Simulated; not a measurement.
# MnO6MoBa2, PBE: a self-consistent calculation at fixed positions

Program: an electronic-structure code (development build), plane waves with its own PAW datasets. The cell is strained, with displaced atoms. It was generated, and needn't be a real material.

## Input

Lengths are in Å, energies in eV and positions fractional. Keys for the starting density, mixing and convergence are left out.

```yaml
crystal:
  lattice:
    - [0.116467, 4.129479, 4.032254]
    - [4.13987, 0.085988, 4.062734]
    - [4.226112, 4.2462, -0.000255]
  atoms:
    - { symbol: Mn, position: [0.990078, 0.004229, 0.000216] }
    - { symbol: O, position: [0.719081, 0.274714, 0.272016] }
    - { symbol: O, position: [0.265437, 0.736776, 0.263894] }
    - { symbol: O, position: [0.253163, 0.73742, 0.744939] }
    - { symbol: O, position: [0.753462, 0.253449, 0.727127] }
    - { symbol: O, position: [0.272656, 0.270393, 0.724897] }
    - { symbol: O, position: [0.731695, 0.760878, 0.252699] }
    - { symbol: Mo, position: [0.489088, 0.505989, 0.49831] }
    - { symbol: Ba, position: [0.256868, 0.261407, 0.241123] }
    - { symbol: Ba, position: [0.741356, 0.759509, 0.744429] }
kpoints:
  mp_grid: { grid: [4, 4, 4], shift: [0.0, 0.0, 0.0] }
magnetization:
  spin_polarized: false
scf:
  occupations: { method: fermi_dirac }
hamiltonian:
  pseudopotentials: { kind: paw }
  xc: pbe
basis:
  ecutwfc: 420
```

## Result

- Free energy: -24165.4560 eV per cell, -2416.5456 eV per atom (its zero depends on the PAW datasets)
- Energy extrapolated to zero smearing: -24165.3567 eV per cell
- Valence electrons: 85
- k-points at the start of the run: 36
- Spin: not polarised

Electrons near each atom are the smooth valence density's integral over a sphere (radii in Å: Mn 1.40, O 0.95, Mo 1.40, Ba 1.40). The spheres may overlap, only waves up to 11 Å⁻¹ are summed, and the values aren't ionic charges.

| Atom | Electrons |
|---|---|
| Mn 1 | 14.35 |
| O 2 | 5.70 |
| O 3 | 5.69 |
| O 4 | 5.66 |
| O 5 | 5.64 |
| O 6 | 5.74 |
| O 7 | 5.67 |
| Mo 8 | 13.71 |
| Ba 9 | 7.39 |
| Ba 10 | 7.39 |

Long-wave Fourier components of the smooth valence density, as its integral over the cell times exp(-iG·r), in electrons:

| h k l | d, Å | Re | Im |
|---|---|---|---|
| 0 0 1 | 4.816 | -0.91 | -0.17 |
| 1 1 1 | 4.815 | -0.26 | 0.11 |
| 0 1 0 | 4.686 | -0.09 | 0.14 |
| 1 0 0 | 4.639 | -1.38 | 0.06 |
| 1 0 1 | 4.141 | 21.3 | 2.22 |
| 0 1 1 | 4.121 | 21.5 | 0.89 |
| 1 1 0 | 4.047 | 21.5 | 2.73 |
| 1 1 2 | 2.995 | 16.0 | 1.49 |
| 0 1 -1 | 2.906 | 15.3 | 0.27 |
| 1 2 1 | 2.899 | 15.3 | 1.47 |
| 2 1 1 | 2.883 | 15.0 | 3.47 |
| 1 0 -1 | 2.877 | 15.2 | -0.43 |
| 1 -1 0 | 2.852 | 14.8 | 2.55 |
| 1 0 2 | 2.529 | 4.44 | -0.05 |

This state isn't known to be the ground state.
